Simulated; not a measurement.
# NaO2Pd, r2SCAN: a self-consistent calculation at fixed positions

Program: an electronic-structure code (development build), plane waves with its own PAW datasets. The cell is a known structure type with other elements put in, then strained and with its atoms displaced. It was generated, and needn't be a real material.

## Input

Lengths are in Å, energies in eV and positions fractional. Keys for the starting density, mixing and convergence are left out.

```yaml
crystal:
  lattice:
    - [3.086837, -0.023961, 0.019602]
    - [-1.564169, 2.681771, -0.021906]
    - [0.046593, -1.803215, 5.160971]
  atoms:
    - { symbol: Na, position: [0.078766, 0.042143, 0.995631] }
    - { symbol: O, position: [0.248415, 0.499973, 0.698697] }
    - { symbol: O, position: [0.757623, 0.536047, 0.308173] }
    - { symbol: Pd, position: [0.466765, 0.940565, 0.496998] }
kpoints:
  mp_grid: { grid: [7, 7, 4], shift: [0.5, 0.0, 0.0] }
magnetization:
  spin_polarized: false
scf:
  occupations: { method: cold, width: 0.0543 }
  lower_state_search: "off"
hamiltonian:
  pseudopotentials: { kind: paw }
  xc: r2scan
basis:
  ecutwfc: 500
```

## Result

- Free energy: -9609.2495 eV per cell, -2402.3124 eV per atom (its zero depends on the PAW datasets)
- Energy extrapolated to zero smearing: -9609.2491 eV per cell
- Valence electrons: 39
- k-points at the start of the run: 99
- Spin: not polarised

Electrons near each atom are the smooth valence density's integral over a sphere (radii in Å: Na 1.40, O 0.95, Pd 1.40). The spheres may overlap, only waves up to 11 Å⁻¹ are summed, and the values aren't ionic charges.

| Atom | Electrons |
|---|---|
| Na 1 | 8.55 |
| O 2 | 5.75 |
| O 3 | 5.74 |
| Pd 4 | 17.98 |

Long-wave Fourier components of the smooth valence density, as its integral over the cell times exp(-iG·r), in electrons:

| h k l | d, Å | Re | Im |
|---|---|---|---|
| 0 0 1 | 5.152 | -11.0 | 0.02 |
| 1 -1 0 | 2.643 | -3.42 | 0.30 |
| 0 1 -1 | 2.635 | -1.82 | -5.53 |
| 1 0 0 | 2.619 | -4.30 | -5.12 |
| 0 0 2 | 2.576 | 10.1 | 0.99 |
| 1 -1 1 | 2.553 | 8.32 | -3.28 |
| 0 1 0 | 2.516 | 7.38 | 2.88 |
| 1 0 -1 | 2.506 | 7.54 | -1.23 |
| 0 1 -2 | 2.206 | 19.3 | 0.59 |
| 1 0 1 | 2.195 | 19.6 | -0.92 |
| 1 -1 -1 | 2.192 | 19.9 | -2.27 |
| 1 -1 2 | 2.045 | 1.17 | 0.20 |
| 0 1 1 | 2.012 | 0.94 | -4.47 |
| 1 0 -2 | 2.007 | 0.84 | -3.98 |

This state isn't known to be the ground state.
